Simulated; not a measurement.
# La2S2Ge2Ag2, B3LYP: a self-consistent calculation at fixed positions

Program: an electronic-structure code (development build), plane waves with its own PAW datasets. The cell is a known structure type with other elements put in, at an estimated volume. It was generated, and needn't be a real material.

## Input

Lengths are in Å, energies in eV and positions fractional. Keys for the starting density, mixing and convergence are left out.

```yaml
crystal:
  lattice:
    - [4.244894, 0.0, 0.0]
    - [0.0, 4.244894, 0.0]
    - [0.0, 0.0, 9.459422]
  atoms:
    - { symbol: La, position: [0.25, 0.25, 0.13612] }
    - { symbol: La, position: [0.75, 0.75, 0.86388] }
    - { symbol: S, position: [0.25, 0.25, 0.69432] }
    - { symbol: S, position: [0.75, 0.75, 0.30568] }
    - { symbol: Ge, position: [0.75, 0.25, 0.0] }
    - { symbol: Ge, position: [0.25, 0.75, 0.0] }
    - { symbol: Ag, position: [0.75, 0.25, 0.5] }
    - { symbol: Ag, position: [0.25, 0.75, 0.5] }
kpoints:
  mp_grid: { grid: [3, 3, 1], shift: [0, 0, 0] }
magnetization:
  spin_polarized: false
scf:
  occupations: { method: gaussian, width: 0.2808 }
hamiltonian:
  pseudopotentials: { kind: paw }
  xc: b3lyp
basis:
  ecutwfc: 420
```

## Result

The hybrid ran on the mesh above. Its free energy and density were then corrected to a 4×4×2 mesh, by adding the change that a BLYP run showed between the two meshes.

- Free energy: -38156.9764 eV per cell, -4769.6221 eV per atom (its zero depends on the PAW datasets)
- Valence electrons: 100
- k-points at the start of the run: 3
- Spin: not polarised

Electrons near each atom are the smooth valence density's integral over a sphere (radii in Å: La 1.40, S 1.32, Ge 1.40, Ag 1.40). The spheres may overlap, only waves up to 11 Å⁻¹ are summed, and the values aren't ionic charges.

| Atom | Electrons |
|---|---|
| La 1 | 8.79 |
| La 2 | 8.79 |
| S 3 | 5.23 |
| S 4 | 5.23 |
| Ge 5 | 13.80 |
| Ge 6 | 13.80 |
| Ag 7 | 17.96 |
| Ag 8 | 17.96 |

Long-wave Fourier components of the smooth valence density, as its integral over the cell times exp(-iG·r), in electrons:

| h k l | d, Å | Re | Im |
|---|---|---|---|
| 0 0 1 | 9.459 | -0.47 | 0.00 |
| 0 0 2 | 4.730 | 47.1 | 0.00 |
| 0 1 1 | 3.873 | -1.55 | 0.00 |
| 0 1 -1 | 3.873 | 1.55 | 0.00 |
| 1 0 1 | 3.873 | -1.55 | 0.00 |
| 1 0 -1 | 3.873 | 1.55 | 0.00 |
| 0 1 2 | 3.159 | -12.5 | 0.00 |
| 0 1 -2 | 3.159 | 12.5 | 0.00 |
| 1 0 2 | 3.159 | -12.5 | 0.00 |
| 1 0 -2 | 3.159 | 12.5 | 0.00 |
| 0 0 3 | 3.153 | -8.46 | 0.00 |
| 1 1 0 | 3.002 | 31.6 | 0.00 |
| 1 -1 0 | 3.002 | -31.6 | 0.00 |
| 1 1 1 | 2.861 | -8.78 | 0.00 |

This state isn't known to be the ground state.
